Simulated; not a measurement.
# Am2O4, r2SCAN +U: a self-consistent calculation at fixed positions

Program: an electronic-structure code (development build), plane waves with its own PAW datasets. The cell is a known structure type with other elements put in, at an estimated volume. It was generated, and needn't be a real material.

## Input

Lengths are in Å, energies in eV and positions fractional. Keys for the starting density, mixing and convergence are left out.

```yaml
crystal:
  lattice:
    - [2.73449941, 2.73449941, 0.0]
    - [-2.73449941, 2.73449941, 0.0]
    - [0.0, 0.0, 5.46899882]
  atoms:
    - { symbol: Am, position: [0.0, 0.0, 0.0], spin: 5.0 }
    - { symbol: Am, position: [0.5, 0.5, 0.5], spin: 5.0 }
    - { symbol: O, position: [0.5, 0.0, 0.25] }
    - { symbol: O, position: [0.0, 0.5, 0.75] }
    - { symbol: O, position: [0.5, 0.0, 0.75] }
    - { symbol: O, position: [0.0, 0.5, 0.25] }
kpoints:
  mp_grid: { grid: [5, 5, 4], shift: [0.5, 0.5, 0.5] }
magnetization:
  spin_polarized: true
scf:
  occupations: { method: fermi_dirac, width: 0.0789 }
hamiltonian:
  pseudopotentials: { kind: paw }
  xc: r2scan
  hubbard:
    projectors: all-electron-ortho-atomic
    sites: [{ species: Am, l: f, u_eff: 4.22 }]
basis:
  ecutwfc: 500
```

## Result

- Free energy: -33521.4313 eV per cell, -5586.9052 eV per atom (its zero depends on the PAW datasets)
- Energy extrapolated to zero smearing: -33521.4309 eV per cell
- Valence electrons: 58
- k-points at the start of the run: 50 (the crystal's symmetry wasn't imposed)
- Spin: collinear
- Total spin moment of the cell: about 10.0 μB

Electrons near each atom are the smooth valence density's integral over a sphere (radii in Å: Am 1.40, O 0.95). The spheres may overlap, only waves up to 11 Å⁻¹ are summed, and the values aren't ionic charges. The spin moments are the program's own, from other spheres that don't overlap.

| Atom | Electrons | Spin moment, μB |
|---|---|---|
| Am 1 | 14.15 | 4.84 |
| Am 2 | 14.15 | 4.84 |
| O 3 | 5.74 | -0.13 |
| O 4 | 5.74 | -0.13 |
| O 5 | 5.74 | -0.13 |
| O 6 | 5.74 | -0.13 |

Long-wave Fourier components of the smooth valence density, as the integral over the cell of the density times exp(-iG·r), in electrons:

| h k l | d, Å | Re | Im |
|---|---|---|---|
| 0 1 1 | 3.158 | 17.9 | 0.00 |
| 0 1 -1 | 3.158 | 17.9 | 0.00 |
| 1 0 1 | 3.158 | 17.9 | 0.00 |
| 1 0 -1 | 3.158 | 17.9 | 0.00 |
| 0 0 2 | 2.735 | -2.04 | 0.00 |
| 1 1 0 | 2.735 | -2.04 | 0.00 |
| 1 -1 0 | 2.735 | -2.04 | 0.00 |
| 0 2 0 | 1.934 | 19.9 | 0.00 |
| 1 1 2 | 1.934 | 20.0 | 0.00 |
| 1 1 -2 | 1.934 | 20.0 | 0.00 |
| 1 -1 2 | 1.934 | 20.0 | 0.00 |
| 1 -1 -2 | 1.934 | 20.0 | 0.00 |
| 2 0 0 | 1.934 | 20.0 | 0.00 |
| 2 0 1 | 1.823 | 0.06 | 0.00 |

This state isn't known to be the ground state. An open f shell has many self-consistent states, and a run often ends in a higher one.
